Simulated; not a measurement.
# VZn3, a composed functional: a self-consistent calculation at fixed positions

Program: an electronic-structure code (development build), plane waves with its own PAW datasets. The cell matches entry 1527225 of the Crystallography Open Database, at 1.012 times its volume per atom.

## Input

Lengths are in Å, energies in eV and positions fractional. Keys for the starting density, mixing and convergence are left out.

```yaml
crystal:
  lattice:
    - [3.86322053, 0.0, 0.0]
    - [0.0, 3.86322053, 0.0]
    - [0.0, 0.0, 3.86322053]
  atoms:
    - { symbol: V, position: [0.0, 0.0, 0.0], spin: 2.0 }
    - { symbol: Zn, position: [0.0, 0.5, 0.5], spin: 0.0 }
    - { symbol: Zn, position: [0.5, 0.0, 0.5], spin: 0.0 }
    - { symbol: Zn, position: [0.5, 0.5, 0.0], spin: 0.0 }
kpoints:
  mp_grid: { grid: [5, 5, 5], shift: [0, 0, 0] }
magnetization:
  spin_polarized: true
scf:
  occupations: { method: fermi_dirac, width: 0.0178 }
hamiltonian:
  pseudopotentials: { kind: paw }
  xc:
    exchange: pbe
    correlation: pbe
    exx: { coeff: 0.244, omega: 0.171 }
basis:
  ecutwfc: 420
```

## Result

- Free energy: -12868.1373 eV per cell, -3217.0343 eV per atom (its zero depends on the PAW datasets)
- Energy extrapolated to zero smearing: -12868.1371 eV per cell
- Valence electrons: 49
- k-points at the start of the run: 10
- Spin: collinear
- Total spin moment of the cell: about 1.2 μB

Electrons near each atom are the smooth valence density's integral over a sphere (radii in Å: V 1.40, Zn 1.40). The spheres may overlap, only waves up to 11 Å⁻¹ are summed, and the values aren't ionic charges. The spin moments are the program's own, from other spheres that don't overlap.

| Atom | Electrons | Spin moment, μB |
|---|---|---|
| V 1 | 12.05 | 1.50 |
| Zn 2 | 11.49 | -0.08 |
| Zn 3 | 11.50 | -0.09 |
| Zn 4 | 11.50 | -0.09 |

Long-wave Fourier components of the smooth valence density, as its integral over the cell times exp(-iG·r), in electrons:

| h k l | d, Å | Re | Im |
|---|---|---|---|
| 0 0 1 | 3.863 | 0.22 | 0.00 |
| 0 1 0 | 3.863 | 0.22 | 0.00 |
| 1 0 0 | 3.863 | 0.21 | 0.00 |
| 0 1 1 | 2.732 | -0.36 | 0.00 |
| 0 1 -1 | 2.732 | -0.36 | 0.00 |
| 1 0 1 | 2.732 | -0.36 | 0.00 |
| 1 0 -1 | 2.732 | -0.36 | 0.00 |
| 1 1 0 | 2.732 | -0.36 | 0.00 |
| 1 -1 0 | 2.732 | -0.36 | 0.00 |
| 1 1 1 | 2.230 | 27.2 | 0.00 |
| 1 1 -1 | 2.230 | 27.2 | 0.00 |
| 1 -1 1 | 2.230 | 27.2 | 0.00 |
| 1 -1 -1 | 2.230 | 27.2 | 0.00 |
| 0 0 2 | 1.932 | 24.1 | 0.00 |

This state isn't known to be the ground state.
